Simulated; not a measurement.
# Te2Ni2Lu7, r2SCAN: a self-consistent calculation at fixed positions

Program: an electronic-structure code (development build), plane waves with its own PAW datasets. The cell is strained, with displaced atoms. It was generated, and needn't be a real material.

## Input

Lengths are in Å, energies in eV and positions fractional. Keys for the starting density, mixing and convergence are left out.

```yaml
crystal:
  lattice:
    - [-1.917007, 7.590754, 4.703488]
    - [3.845262, -0.003775, 0.010652]
    - [1.902087, 7.607773, -4.736943]
  atoms:
    - { symbol: Te, position: [0.333801, 0.341996, 0.661488] }
    - { symbol: Ni, position: [0.309571, 0.076235, 0.166743] }
    - { symbol: Ni, position: [0.830148, 0.05356, 0.694401] }
    - { symbol: Te, position: [0.731054, 0.220437, 0.273168] }
    - { symbol: Lu, position: [0.087463, 0.732742, 0.619241] }
    - { symbol: Lu, position: [0.373186, 0.720606, 0.918972] }
    - { symbol: Lu, position: [0.005133, 0.992312, 0.994917] }
    - { symbol: Lu, position: [0.717038, 0.573991, 0.552452] }
    - { symbol: Lu, position: [0.442257, 0.58805, 0.281809] }
    - { symbol: Lu, position: [0.679028, 0.380046, 0.946511] }
    - { symbol: Lu, position: [0.060619, 0.376009, 0.312494] }
kpoints:
  mp_grid: { grid: [3, 5, 3], shift: [0.5, 0.5, 0.0] }
magnetization:
  spin_polarized: false
scf:
  occupations: { method: methfessel_paxton, width: 0.0237 }
  lower_state_search: "off"
hamiltonian:
  pseudopotentials: { kind: paw }
  xc: r2scan
basis:
  ecutwfc: 500
```

## Result

- Free energy: -128893.8691 eV per cell, -11717.6245 eV per atom (its zero depends on the PAW datasets)
- Energy extrapolated to zero smearing: -128893.8691 eV per cell
- Valence electrons: 243
- k-points at the start of the run: 23
- Spin: not polarised

Electrons near each atom are the smooth valence density's integral over a sphere (radii in Å: Te 1.40, Ni 1.38, Lu 1.40). The spheres may overlap, only waves up to 11 Å⁻¹ are summed, and the values aren't ionic charges.

| Atom | Electrons |
|---|---|
| Te 1 | 14.33 |
| Ni 2 | 17.69 |
| Ni 3 | 17.62 |
| Te 4 | 14.29 |
| Lu 5 | 22.80 |
| Lu 6 | 22.80 |
| Lu 7 | 22.72 |
| Lu 8 | 22.84 |
| Lu 9 | 22.88 |
| Lu 10 | 22.83 |
| Lu 11 | 22.85 |

Long-wave Fourier components of the smooth valence density, as the integral over the cell of the density times exp(-iG·r), in electrons:

| h k l | d, Å | Re | Im |
|---|---|---|---|
| 0 0 1 | 8.042 | 5.93 | -1.95 |
| 1 0 0 | 8.010 | 4.89 | -1.79 |
| 1 0 1 | 7.599 | -33.4 | -0.19 |
| 1 0 -1 | 4.726 | 2.14 | -22.2 |
| 1 0 2 | 4.473 | 3.30 | 3.14 |
| 2 0 1 | 4.457 | 7.69 | -2.65 |
| 0 0 2 | 4.021 | -5.24 | -10.0 |
| 2 0 0 | 4.005 | -9.61 | 7.78 |
| 2 0 2 | 3.800 | -0.15 | -1.84 |
| 1 -1 0 | 3.729 | 10.5 | -0.29 |
| 0 1 1 | 3.726 | 6.17 | 1.30 |
| 0 1 0 | 3.569 | -23.5 | -0.94 |
| 1 -1 -1 | 3.555 | -20.0 | -8.25 |
| 1 -1 1 | 3.235 | 14.4 | 2.78 |

This state isn't known to be the ground state. Spin polarisation was switched off, and a magnetic state may lie much lower.
